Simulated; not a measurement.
# Pb2F2Sn2, Hartree-Fock: a self-consistent calculation at fixed positions

Program: an electronic-structure code (development build), plane waves with its own PAW datasets. The cell is a known structure type with other elements put in, at an estimated volume. It was generated, and needn't be a real material.

## Input

Lengths are in Å, energies in eV and positions fractional. Keys for the starting density, mixing and convergence are left out.

```yaml
crystal:
  lattice:
    - [4.043726, 0.0, 0.0]
    - [0.0, 4.043726, 0.0]
    - [0.0, 0.0, 7.120345]
  atoms:
    - { symbol: Pb, position: [0.0, 0.5, 0.2] }
    - { symbol: Pb, position: [0.5, 0.0, 0.8] }
    - { symbol: F, position: [0.0, 0.0, 0.0] }
    - { symbol: F, position: [0.5, 0.5, 0.0] }
    - { symbol: Sn, position: [0.0, 0.5, 0.65] }
    - { symbol: Sn, position: [0.5, 0.0, 0.35] }
kpoints:
  mp_grid: { grid: [3, 3, 2], shift: [0, 0, 0] }
magnetization:
  spin_polarized: false
scf:
  occupations: { method: fermi_dirac }
hamiltonian:
  pseudopotentials: { kind: paw }
  xc: hf
basis:
  ecutwfc: 420
```

## Result

The hybrid ran on the mesh above. Its free energy and density were then corrected to a 5×5×3 mesh, by adding the change that a PBE run showed between the two meshes.

- Free energy: -37066.3152 eV per cell, -6177.7192 eV per atom (its zero depends on the PAW datasets)
- Valence electrons: 70
- k-points at the start of the run: 6
- Spin: not polarised

Electrons near each atom are the smooth valence density's integral over a sphere (radii in Å: Pb 1.40, F 0.96, Sn 1.40). The spheres may overlap, only waves up to 11 Å⁻¹ are summed, and the values aren't ionic charges.

| Atom | Electrons |
|---|---|
| Pb 1 | 11.93 |
| Pb 2 | 11.93 |
| F 3 | 6.87 |
| F 4 | 6.87 |
| Sn 5 | 12.15 |
| Sn 6 | 12.15 |

Long-wave Fourier components of the smooth valence density, as its integral over the cell times exp(-iG·r), in electrons:

| h k l | d, Å | Re | Im |
|---|---|---|---|
| 0 0 1 | 7.120 | 6.39 | 0.00 |
| 0 0 2 | 3.560 | -7.96 | 0.00 |
| 0 1 1 | 3.516 | 0.00 | 1.57 |
| 0 1 -1 | 3.516 | 0.00 | -1.57 |
| 1 0 1 | 3.516 | 0.00 | -1.57 |
| 1 0 -1 | 3.516 | 0.00 | 1.57 |
| 1 1 0 | 2.859 | -18.6 | 0.00 |
| 1 -1 0 | 2.859 | -18.6 | 0.00 |
| 0 1 2 | 2.672 | 0.00 | 21.6 |
| 0 1 -2 | 2.672 | 0.00 | -21.6 |
| 1 0 2 | 2.672 | 0.00 | -21.6 |
| 1 0 -2 | 2.672 | 0.00 | 21.6 |
| 1 1 1 | 2.653 | 14.9 | 0.00 |
| 1 1 -1 | 2.653 | 14.9 | 0.00 |

This state isn't known to be the ground state.
